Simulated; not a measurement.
# F6V3, BLYP: a self-consistent calculation at fixed positions

Program: an electronic-structure code (development build), plane waves with its own PAW datasets. The cell is a known structure type with other elements put in, at an estimated volume. It was generated, and needn't be a real material.

## Input

Lengths are in Å, energies in eV and positions fractional. Keys for the starting density, mixing and convergence are left out.

```yaml
crystal:
  lattice:
    - [0.0, 2.72239625, 0.0]
    - [2.32820124, -1.36119812, 4.99146294]
    - [4.91881266, 0.0, -4.99146294]
  atoms:
    - { symbol: F, position: [0.297, 0.594, 0.3792] }
    - { symbol: F, position: [0.703, 0.406, 0.6208] }
    - { symbol: F, position: [0.9961, 0.9922, 0.6902] }
    - { symbol: F, position: [0.0039, 0.0078, 0.3098] }
    - { symbol: F, position: [0.6497, 0.2994, 0.0096] }
    - { symbol: F, position: [0.3503, 0.7006, 0.9904] }
    - { symbol: V, position: [0.6397, 0.2794, 0.2912] }
    - { symbol: V, position: [0.3603, 0.7206, 0.7088] }
    - { symbol: V, position: [0.0, 0.0, 0.0] }
kpoints:
  mp_grid: { grid: [7, 4, 3], shift: [0.5, 0.5, 0.0] }
magnetization:
  spin_polarized: false
scf:
  occupations: { method: fermi_dirac }
  lower_state_search: "off"
hamiltonian:
  pseudopotentials: { kind: paw }
  xc: blyp
basis:
  ecutwfc: 420
```

## Result

- Free energy: -13625.6973 eV per cell, -1513.9664 eV per atom (its zero depends on the PAW datasets)
- Energy extrapolated to zero smearing: -13625.6059 eV per cell
- Valence electrons: 81
- k-points at the start of the run: 42
- Spin: not polarised

Electrons near each atom are the smooth valence density's integral over a sphere (radii in Å: F 0.96, V 1.40). The spheres may overlap, only waves up to 11 Å⁻¹ are summed, and the values aren't ionic charges.

| Atom | Electrons |
|---|---|
| F 1 | 6.71 |
| F 2 | 6.71 |
| F 3 | 6.70 |
| F 4 | 6.70 |
| F 5 | 6.72 |
| F 6 | 6.72 |
| V 7 | 12.59 |
| V 8 | 12.59 |
| V 9 | 12.69 |

Long-wave Fourier components of the smooth valence density, as the integral over the cell of the density times exp(-iG·r), in electrons:

| h k l | d, Å | Re | Im |
|---|---|---|---|
| 0 0 1 | 6.568 | 4.45 | 0.00 |
| 0 1 0 | 5.162 | 5.17 | 0.00 |
| 0 1 -1 | 4.992 | 27.5 | 0.00 |
| 0 1 1 | 3.507 | -4.92 | 0.00 |
| 0 1 -2 | 3.350 | -1.69 | 0.00 |
| 0 0 2 | 3.284 | -3.04 | 0.00 |
| 0 2 -1 | 2.751 | -1.51 | 0.00 |
| 1 0 0 | 2.632 | -0.90 | 0.00 |
| 1 -1 0 | 2.632 | -0.90 | 0.00 |
| 0 2 0 | 2.581 | -0.96 | 0.00 |
| 1 0 -1 | 2.522 | -2.23 | 0.00 |
| 1 -1 1 | 2.522 | -2.23 | 0.00 |
| 0 2 -2 | 2.496 | -2.76 | 0.00 |
| 0 1 2 | 2.415 | -0.51 | 0.00 |

This state isn't known to be the ground state.
